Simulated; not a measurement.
# S2PtRb2, PBE0: a self-consistent calculation at fixed positions

Program: an electronic-structure code (development build), plane waves with its own PAW datasets. The cell is strained, with displaced atoms. It was generated, and needn't be a real material.

## Input

Lengths are in Å, energies in eV and positions fractional. Keys for the starting density, mixing and convergence are left out.

```yaml
crystal:
  lattice:
    - [-0.065503, -0.003584, 3.760957]
    - [4.979086, -3.727011, 1.79528]
    - [5.026471, 3.702615, -1.972893]
  atoms:
    - { symbol: S, position: [0.682525, 0.818282, 0.16967] }
    - { symbol: S, position: [0.384949, 0.161034, 0.821621] }
    - { symbol: Pt, position: [0.972564, 0.010425, 0.0181] }
    - { symbol: Rb, position: [0.525476, 0.667665, 0.725151] }
    - { symbol: Rb, position: [0.470139, 0.312052, 0.298269] }
kpoints:
  mp_grid: { grid: [4, 2, 2], shift: [0, 0, 0] }
magnetization:
  spin_polarized: false
scf:
  occupations: { method: fermi_dirac, width: 0.1048 }
hamiltonian:
  pseudopotentials: { kind: paw }
  xc: pbe0
basis:
  ecutwfc: 420
```

## Result

The hybrid ran on the mesh above. Its free energy and density were then corrected to a 5×3×3 mesh, by adding the change that a PBE run showed between the two meshes.

- Free energy: -20870.5394 eV per cell, -4174.1079 eV per atom (its zero depends on the PAW datasets)
- Valence electrons: 48
- k-points at the start of the run: 12
- Spin: not polarised

Electrons near each atom are the smooth valence density's integral over a sphere (radii in Å: S 1.32, Pt 1.40, Rb 1.40). The spheres may overlap, only waves up to 11 Å⁻¹ are summed, and the values aren't ionic charges.

| Atom | Electrons |
|---|---|
| S 1 | 5.67 |
| S 2 | 5.85 |
| Pt 3 | 17.59 |
| Rb 4 | 7.47 |
| Rb 5 | 7.47 |

Long-wave Fourier components of the smooth valence density, as the integral over the cell of the density times exp(-iG·r), in electrons:

| h k l | d, Å | Re | Im |
|---|---|---|---|
| 0 1 0 | 5.976 | 14.2 | -1.13 |
| 0 0 1 | 5.948 | 16.9 | -1.42 |
| 0 1 1 | 5.000 | 13.7 | -1.74 |
| 0 1 -1 | 3.713 | 18.7 | 1.84 |
| 1 0 -1 | 3.560 | 9.27 | 5.59 |
| 1 1 0 | 3.479 | 8.34 | 2.50 |
| 1 1 -1 | 3.357 | 0.34 | 1.49 |
| 1 0 0 | 3.351 | -1.18 | 2.67 |
| 0 2 1 | 3.047 | 20.7 | -1.81 |
| 0 1 2 | 3.036 | 19.3 | -3.38 |
| 0 2 0 | 2.988 | 2.67 | -2.43 |
| 0 0 2 | 2.974 | 0.06 | -1.48 |
| 1 -1 -1 | 2.828 | 12.0 | 4.52 |
| 1 0 -2 | 2.825 | 14.2 | 5.37 |

This state isn't known to be the ground state.
